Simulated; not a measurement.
# Mg2C2O6, Hartree-Fock: a self-consistent calculation at fixed positions

Program: an electronic-structure code (development build), plane waves with its own PAW datasets. The cell is strained, with displaced atoms. It was generated, and needn't be a real material.

## Input

Lengths are in Å, energies in eV and positions fractional. Keys for the starting density, mixing and convergence are left out.

```yaml
crystal:
  lattice:
    - [4.587328, 0.045159, 0.077261]
    - [-2.254555, 4.048132, -0.030947]
    - [-2.196522, 1.343983, 5.12312]
  atoms:
    - { symbol: Mg, position: [0.007759, 0.001182, 0.987675] }
    - { symbol: Mg, position: [0.502599, 0.512555, 0.496706] }
    - { symbol: C, position: [0.23403, 0.722031, 0.759092] }
    - { symbol: C, position: [0.730196, 0.244579, 0.238948] }
    - { symbol: O, position: [0.514634, 0.749955, 0.736245] }
    - { symbol: O, position: [0.28554, 0.044308, 0.759166] }
    - { symbol: O, position: [0.961387, 0.449001, 0.761366] }
    - { symbol: O, position: [0.463579, 0.2334, 0.260539] }
    - { symbol: O, position: [0.735975, 0.959954, 0.257959] }
    - { symbol: O, position: [0.047226, 0.514084, 0.25814] }
kpoints:
  mp_grid: { grid: [3, 3, 2], shift: [0, 0, 0] }
magnetization:
  spin_polarized: false
scf:
  occupations: { method: fermi_dirac }
hamiltonian:
  pseudopotentials: { kind: paw }
  xc: hf
basis:
  ecutwfc: 420
```

## Result

The hybrid ran on the mesh above. Its free energy and density were then corrected to a 5×5×4 mesh, by adding the change that a PBE run showed between the two meshes.

- Free energy: -7681.1379 eV per cell, -768.1138 eV per atom (its zero depends on the PAW datasets)
- Valence electrons: 64
- k-points at the start of the run: 10
- Spin: not polarised

Electrons near each atom are the smooth valence density's integral over a sphere (radii in Å: Mg 1.40, C 1.06, O 0.95). The spheres may overlap, only waves up to 11 Å⁻¹ are summed, and the values aren't ionic charges.

| Atom | Electrons |
|---|---|
| Mg 1 | 9.24 |
| Mg 2 | 9.51 |
| C 3 | 5.50 |
| C 4 | 5.63 |
| O 5 | 6.12 |
| O 6 | 5.98 |
| O 7 | 6.10 |
| O 8 | 6.15 |
| O 9 | 6.11 |
| O 10 | 5.97 |

Long-wave Fourier components of the smooth valence density, as its integral over the cell times exp(-iG·r), in electrons:

| h k l | d, Å | Re | Im |
|---|---|---|---|
| 0 0 1 | 5.157 | -0.39 | 0.42 |
| 0 1 0 | 3.933 | 0.18 | -0.76 |
| 1 0 0 | 3.928 | -1.90 | -1.19 |
| 1 -1 -1 | 3.814 | -0.90 | -1.18 |
| 0 1 1 | 3.607 | 5.32 | -1.06 |
| 1 -1 0 | 3.566 | 2.99 | 1.55 |
| 1 0 -1 | 3.529 | 5.86 | -1.28 |
| 1 0 1 | 2.834 | 22.9 | -0.30 |
| 0 1 -1 | 2.799 | 21.5 | -0.98 |
| 1 -1 -2 | 2.731 | 22.0 | -1.42 |
| 0 0 2 | 2.579 | -14.3 | 3.00 |
| 1 -1 1 | 2.471 | -0.08 | -1.47 |
| 0 1 2 | 2.467 | 0.79 | 2.10 |
| 1 0 -2 | 2.418 | 0.71 | -1.33 |

This state isn't known to be the ground state.
